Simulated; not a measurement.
# In2N2, ωPBEh: a self-consistent calculation at fixed positions

Program: an electronic-structure code (development build), plane waves with its own PAW datasets. The cell is strained, with displaced atoms. It was generated, and needn't be a real material.

## Input

Lengths are in Å, energies in eV and positions fractional. Keys for the starting density, mixing and convergence are left out.

```yaml
crystal:
  lattice:
    - [3.618501, -5.5e-05, 0.000925]
    - [-1.809298, 3.149835, -0.004203]
    - [0.001491, -0.00696, 5.846291]
  atoms:
    - { symbol: In, position: [0.34433, 0.684095, 0.99325] }
    - { symbol: In, position: [0.657887, 0.337141, 0.503401] }
    - { symbol: "N", position: [0.305113, 0.667578, 0.383233] }
    - { symbol: "N", position: [0.661751, 0.336518, 0.88343] }
kpoints:
  mp_grid: { grid: [4, 4, 2], shift: [0, 0, 0] }
magnetization:
  spin_polarized: false
scf:
  occupations: { method: fermi_dirac }
hamiltonian:
  pseudopotentials: { kind: paw }
  xc: wpbeh
basis:
  ecutwfc: 420
```

## Result

The hybrid ran on the mesh above. Its free energy and density were then corrected to a 6×6×3 mesh, by adding the change that a PBE run showed between the two meshes.

- Free energy: -11965.1548 eV per cell, -2991.2887 eV per atom (its zero depends on the PAW datasets)
- Valence electrons: 36
- k-points at the start of the run: 20
- Spin: not polarised

Electrons near each atom are the smooth valence density's integral over a sphere (radii in Å: In 1.40, N 1.02). The spheres may overlap, only waves up to 11 Å⁻¹ are summed, and the values aren't ionic charges.

| Atom | Electrons |
|---|---|
| In 1 | 11.56 |
| In 2 | 11.57 |
| N 3 | 4.78 |
| N 4 | 4.82 |

Long-wave Fourier components of the smooth valence density, as the integral over the cell of the density times exp(-iG·r), in electrons:

| h k l | d, Å | Re | Im |
|---|---|---|---|
| 0 0 1 | 5.846 | -0.02 | 0.67 |
| 0 1 0 | 3.150 | -11.0 | 0.52 |
| 1 -1 0 | 3.138 | -11.6 | -0.94 |
| 1 0 0 | 3.138 | -11.8 | -0.28 |
| 0 0 2 | 2.923 | 15.4 | 7.17 |
| 0 1 -1 | 2.776 | -2.86 | 8.52 |
| 0 1 1 | 2.770 | 4.39 | 8.01 |
| 1 -1 1 | 2.767 | 3.21 | 8.47 |
| 1 0 -1 | 2.765 | 3.25 | -6.70 |
| 1 0 1 | 2.764 | -4.30 | -8.03 |
| 1 -1 -1 | 2.763 | -3.75 | 8.08 |
| 0 1 -2 | 2.145 | -4.53 | 2.65 |
| 1 -1 2 | 2.141 | -5.68 | -2.95 |
| 0 1 2 | 2.140 | -5.77 | -2.00 |

This state isn't known to be the ground state.
